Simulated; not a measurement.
# F6CoSn, r2SCAN: a self-consistent calculation at fixed positions

Program: an electronic-structure code (development build), plane waves with its own PAW datasets. The cell is strained, with displaced atoms. It was generated, and needn't be a real material.

## Input

Lengths are in Å, energies in eV and positions fractional. Keys for the starting density, mixing and convergence are left out.

```yaml
crystal:
  lattice:
    - [5.259978, 0.010294, 0.008386]
    - [-2.621074, 4.504096, -0.031831]
    - [0.001531, -3.034602, 4.667008]
  atoms:
    - { symbol: F, position: [0.414208, 0.233971, 0.237818] }
    - { symbol: F, position: [0.074622, 0.457241, 0.296246] }
    - { symbol: F, position: [0.806314, 0.821718, 0.255942] }
    - { symbol: F, position: [0.600971, 0.746241, 0.749076] }
    - { symbol: F, position: [0.019134, 0.558677, 0.733532] }
    - { symbol: F, position: [0.164485, 0.154458, 0.728958] }
    - { symbol: Co, position: [0.4976, 0.942929, 0.465543] }
    - { symbol: Sn, position: [0.008144, 0.03441, 0.033764] }
kpoints:
  mp_grid: { grid: [4, 5, 4], shift: [0.5, 0.5, 0.0] }
magnetization:
  spin_polarized: false
scf:
  occupations: { method: fermi_dirac, width: 0.0357 }
  lower_state_search: "off"
hamiltonian:
  pseudopotentials: { kind: paw }
  xc: r2scan
basis:
  ecutwfc: 500
```

## Result

- Free energy: -16025.0804 eV per cell, -2003.1350 eV per atom (its zero depends on the PAW datasets)
- Energy extrapolated to zero smearing: -16025.0450 eV per cell
- Valence electrons: 73
- k-points at the start of the run: 40
- Spin: not polarised

Electrons near each atom are the smooth valence density's integral over a sphere (radii in Å: F 0.96, Co 1.39, Sn 1.40). The spheres may overlap, only waves up to 11 Å⁻¹ are summed, and the values aren't ionic charges.

| Atom | Electrons |
|---|---|
| F 1 | 6.76 |
| F 2 | 6.82 |
| F 3 | 6.71 |
| F 4 | 6.71 |
| F 5 | 6.64 |
| F 6 | 6.68 |
| Co 7 | 15.55 |
| Sn 8 | 12.97 |

Long-wave Fourier components of the smooth valence density, as the integral over the cell of the density times exp(-iG·r), in electrons:

| h k l | d, Å | Re | Im |
|---|---|---|---|
| 0 0 1 | 4.648 | -7.00 | -4.91 |
| 1 0 0 | 4.322 | 2.72 | -3.37 |
| 0 1 -1 | 4.306 | 3.47 | -1.79 |
| 1 -1 0 | 4.302 | 4.97 | 8.51 |
| 1 -1 1 | 3.818 | 19.9 | -4.04 |
| 1 0 -1 | 3.817 | 17.2 | -2.37 |
| 0 1 0 | 3.765 | 16.7 | 3.84 |
| 0 1 -2 | 2.775 | 23.8 | 1.84 |
| 1 0 1 | 2.763 | 18.1 | 3.52 |
| 1 -1 -1 | 2.752 | 21.3 | -4.43 |
| 2 -1 0 | 2.630 | 5.84 | 2.98 |
| 1 1 -1 | 2.614 | 5.69 | -0.15 |
| 1 -2 1 | 2.605 | 5.55 | -2.40 |
| 1 -1 2 | 2.385 | -14.0 | -6.10 |

This state isn't known to be the ground state. Spin polarisation was switched off, and a magnetic state may lie much lower.
